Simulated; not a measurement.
# SbO6ReNi2, r2SCAN: a self-consistent calculation at fixed positions

Program: an electronic-structure code (development build), plane waves with its own PAW datasets. The cell is a known structure type with other elements put in, at an estimated volume. It was generated, and needn't be a real material.

## Input

Lengths are in Å, energies in eV and positions fractional. Keys for the starting density, mixing and convergence are left out.

```yaml
crystal:
  lattice:
    - [0.0, 3.641971, 3.641971]
    - [3.641971, 0.0, 3.641971]
    - [3.641971, 3.641971, 0.0]
  atoms:
    - { symbol: Sb, position: [0.5, 0.5, 0.5] }
    - { symbol: O, position: [0.75, 0.25, 0.25] }
    - { symbol: O, position: [0.25, 0.75, 0.25] }
    - { symbol: O, position: [0.25, 0.75, 0.75] }
    - { symbol: O, position: [0.75, 0.25, 0.75] }
    - { symbol: O, position: [0.25, 0.25, 0.75] }
    - { symbol: O, position: [0.75, 0.75, 0.25] }
    - { symbol: Re, position: [0.0, 0.0, 0.0] }
    - { symbol: Ni, position: [0.25, 0.25, 0.25] }
    - { symbol: Ni, position: [0.75, 0.75, 0.75] }
kpoints:
  mp_grid: { grid: [4, 4, 4], shift: [0.0, 0.0, 0.0] }
magnetization:
  spin_polarized: false
scf:
  occupations: { method: fermi_dirac }
  lower_state_search: "off"
hamiltonian:
  pseudopotentials: { kind: paw }
  xc: r2scan
basis:
  ecutwfc: 500
```

## Result

- Free energy: -32469.1834 eV per cell, -3246.9183 eV per atom (its zero depends on the PAW datasets)
- Energy extrapolated to zero smearing: -32469.0052 eV per cell
- Valence electrons: 102
- k-points at the start of the run: 8
- Spin: not polarised

Electrons near each atom are the smooth valence density's integral over a sphere (radii in Å: Sb 1.40, O 0.95, Re 1.40, Ni 1.38). The spheres may overlap, only waves up to 11 Å⁻¹ are summed, and the values aren't ionic charges.

| Atom | Electrons |
|---|---|
| Sb 1 | 15.72 |
| O 2 | 6.02 |
| O 3 | 6.02 |
| O 4 | 6.02 |
| O 5 | 6.02 |
| O 6 | 6.02 |
| O 7 | 6.02 |
| Re 8 | 15.95 |
| Ni 9 | 17.05 |
| Ni 10 | 17.05 |

Long-wave Fourier components of the smooth valence density, as its integral over the cell times exp(-iG·r), in electrons:

| h k l | d, Å | Re | Im |
|---|---|---|---|
| 0 1 0 | 4.205 | -0.30 | 0.00 |
| 1 0 0 | 4.205 | -0.30 | 0.00 |
| 0 0 1 | 4.205 | -0.30 | 0.00 |
| 1 1 1 | 4.205 | -0.30 | 0.00 |
| 1 1 0 | 3.642 | -0.11 | 0.00 |
| 0 1 1 | 3.642 | -0.11 | 0.00 |
| 1 0 1 | 3.642 | -0.11 | 0.00 |
| 0 1 -1 | 2.575 | 31.7 | 0.00 |
| 1 0 -1 | 2.575 | 31.7 | 0.00 |
| 1 2 1 | 2.575 | 31.7 | 0.00 |
| 1 -1 0 | 2.575 | 31.7 | 0.00 |
| 2 1 1 | 2.575 | 31.7 | 0.00 |
| 1 1 2 | 2.575 | 31.7 | 0.00 |
| 0 2 1 | 2.196 | -1.21 | 0.00 |

This state isn't known to be the ground state.
